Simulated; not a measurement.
# TmS2Rb, PBE with spin-orbit coupling: a self-consistent calculation at fixed positions

Program: an electronic-structure code (development build), plane waves with its own PAW datasets. The cell is strained, with displaced atoms. It was generated, and needn't be a real material.

## Input

Lengths are in Å, energies in eV and positions fractional. Keys for the starting density, mixing and convergence are left out.

```yaml
crystal:
  lattice:
    - [2.110492, 3.637781, -0.000744]
    - [-2.057528, 3.607202, 0.020611]
    - [-2.115623, 1.213926, 7.581076]
  atoms:
    - { symbol: Tm, position: [0.517613, 0.002156, 0.484018], spin: 2, spin_axis: [0.50182, 0.86497, -0.00018] }
    - { symbol: S, position: [0.152482, 0.570405, 0.696384] }
    - { symbol: S, position: [0.821448, 0.394065, 0.313708] }
    - { symbol: Rb, position: [0.010382, 0.957172, 0.004818] }
kpoints:
  mp_grid: { grid: [5, 5, 3], shift: [0.5, 0.0, 0.5] }
magnetization:
  noncollinear: true
  spin_orbit: true
scf:
  occupations: { method: fermi_dirac, width: 0.0134 }
hamiltonian:
  pseudopotentials: { kind: paw_fr }
  xc: pbe
basis:
  ecutwfc: 420
```

## Result

- Free energy: -18005.1100 eV per cell, -4501.2775 eV per atom (its zero depends on the PAW datasets)
- Energy extrapolated to zero smearing: -18005.1095 eV per cell
- Valence electrons: 44
- k-points at the start of the run: 75
- Spin: spinor wavefunctions
- Total spin moment of the cell: about (-0.1, 0.6, -1.3) μB

Electrons near each atom are the smooth valence density's integral over a sphere (radii in Å: Tm 1.40, S 1.32, Rb 1.40). The spheres may overlap, only waves up to 11 Å⁻¹ are summed, and the values aren't ionic charges. The spin moments are the program's own, under a smooth weight round each atom that overlaps its neighbours', so an atom can show some of a neighbour's spin and they needn't add up to the total.

| Atom | Electrons | Spin moment (x, y, z), μB |
|---|---|---|
| Tm 1 | 20.73 | -0.10, 0.48, -1.03 |
| S 2 | 5.31 | -0.01, 0.04, -0.08 |
| S 3 | 5.39 | -0.01, 0.02, -0.05 |
| Rb 4 | 7.48 | 0.00, 0.00, 0.00 |

Long-wave Fourier components of the smooth valence density, as its integral over the cell times exp(-iG·r), in electrons:

| h k l | d, Å | Re | Im |
|---|---|---|---|
| 0 0 1 | 7.567 | -17.3 | -2.19 |
| 0 0 2 | 3.783 | 17.0 | 3.53 |
| 1 0 0 | 3.586 | -8.30 | 1.89 |
| 1 1 0 | 3.574 | -11.8 | 3.17 |
| 0 1 1 | 3.552 | -13.4 | -0.37 |
| 1 0 -1 | 3.469 | 14.8 | -4.48 |
| 1 1 1 | 3.456 | 15.5 | -0.59 |
| 0 1 0 | 3.411 | 15.9 | 0.44 |
| 1 0 1 | 3.053 | 23.5 | -0.41 |
| 0 1 2 | 3.050 | 25.2 | 4.09 |
| 1 1 -1 | 3.045 | 24.5 | -1.37 |
| 1 0 -2 | 2.847 | -9.59 | 4.80 |
| 1 1 2 | 2.839 | -8.16 | -0.16 |
| 0 1 -1 | 2.800 | -7.61 | 3.38 |

This state isn't known to be the ground state. An open f shell has many self-consistent states, and a run often ends in a higher one.
